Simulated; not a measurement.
# CuCo3B2, r2SCANh: a self-consistent calculation at fixed positions

Program: an electronic-structure code (development build), plane waves with its own PAW datasets. The cell is a known structure type with other elements put in, at an estimated volume. It was generated, and needn't be a real material.

## Input

Lengths are in Å, energies in eV and positions fractional. Keys for the starting density, mixing and convergence are left out.

```yaml
crystal:
  lattice:
    - [2.381237, 4.124423, 0.0]
    - [-2.381237, 4.124423, 0.0]
    - [0.0, 0.0, 2.980097]
  atoms:
    - { symbol: Cu, position: [0.0, 0.0, 0.0], spin: 1.0 }
    - { symbol: Co, position: [0.5, 0.5, 0.5], spin: 3.0 }
    - { symbol: Co, position: [0.5, 0.0, 0.5], spin: 3.0 }
    - { symbol: Co, position: [0.0, 0.5, 0.5], spin: 3.0 }
    - { symbol: B, position: [0.3333, 0.3334, 0.0] }
    - { symbol: B, position: [0.6666, 0.6667, 0.0] }
kpoints:
  mp_grid: { grid: [5, 5, 6], shift: [0, 0, 0] }
magnetization:
  spin_polarized: true
scf:
  occupations: { method: fermi_dirac, width: 0.018 }
hamiltonian:
  pseudopotentials: { kind: paw }
  xc: r2scanh
basis:
  ecutwfc: 500
```

## Result

- Free energy: -22333.4332 eV per cell, -3722.2389 eV per atom (its zero depends on the PAW datasets)
- Energy extrapolated to zero smearing: -22333.4329 eV per cell
- Valence electrons: 76
- k-points at the start of the run: 36
- Spin: collinear
- Total spin moment of the cell: about 4.9 μB

Electrons near each atom are the smooth valence density's integral over a sphere (radii in Å: Cu 1.40, Co 1.39, B 1.15). The spheres may overlap, only waves up to 11 Å⁻¹ are summed, and the values aren't ionic charges. The spin moments are the program's own, from other spheres that don't overlap.

| Atom | Electrons | Spin moment, μB |
|---|---|---|
| Cu 1 | 18.44 | 0.09 |
| Co 2 | 17.49 | 1.55 |
| Co 3 | 17.49 | 1.56 |
| Co 4 | 17.49 | 1.56 |
| B 5 | 3.23 | -0.01 |
| B 6 | 3.23 | -0.01 |

Long-wave Fourier components of the smooth valence density, as its integral over the cell times exp(-iG·r), in electrons:

| h k l | d, Å | Re | Im |
|---|---|---|---|
| 0 1 0 | 4.124 | 0.03 | 0.00 |
| 1 0 0 | 4.124 | 0.03 | 0.00 |
| 1 1 0 | 4.124 | 0.04 | 0.00 |
| 0 0 1 | 2.980 | -20.4 | 0.00 |
| 0 1 1 | 2.416 | 23.2 | 0.00 |
| 0 1 -1 | 2.416 | 23.2 | 0.00 |
| 1 0 1 | 2.416 | 23.2 | 0.00 |
| 1 0 -1 | 2.416 | 23.2 | 0.00 |
| 1 1 1 | 2.416 | 23.2 | 0.00 |
| 1 1 -1 | 2.416 | 23.2 | 0.00 |
| 1 -1 0 | 2.381 | 3.78 | 0.00 |
| 1 2 0 | 2.381 | 3.78 | 0.00 |
| 2 1 0 | 2.381 | 3.78 | 0.00 |
| 0 2 0 | 2.062 | 40.5 | 0.00 |

This state isn't known to be the ground state.
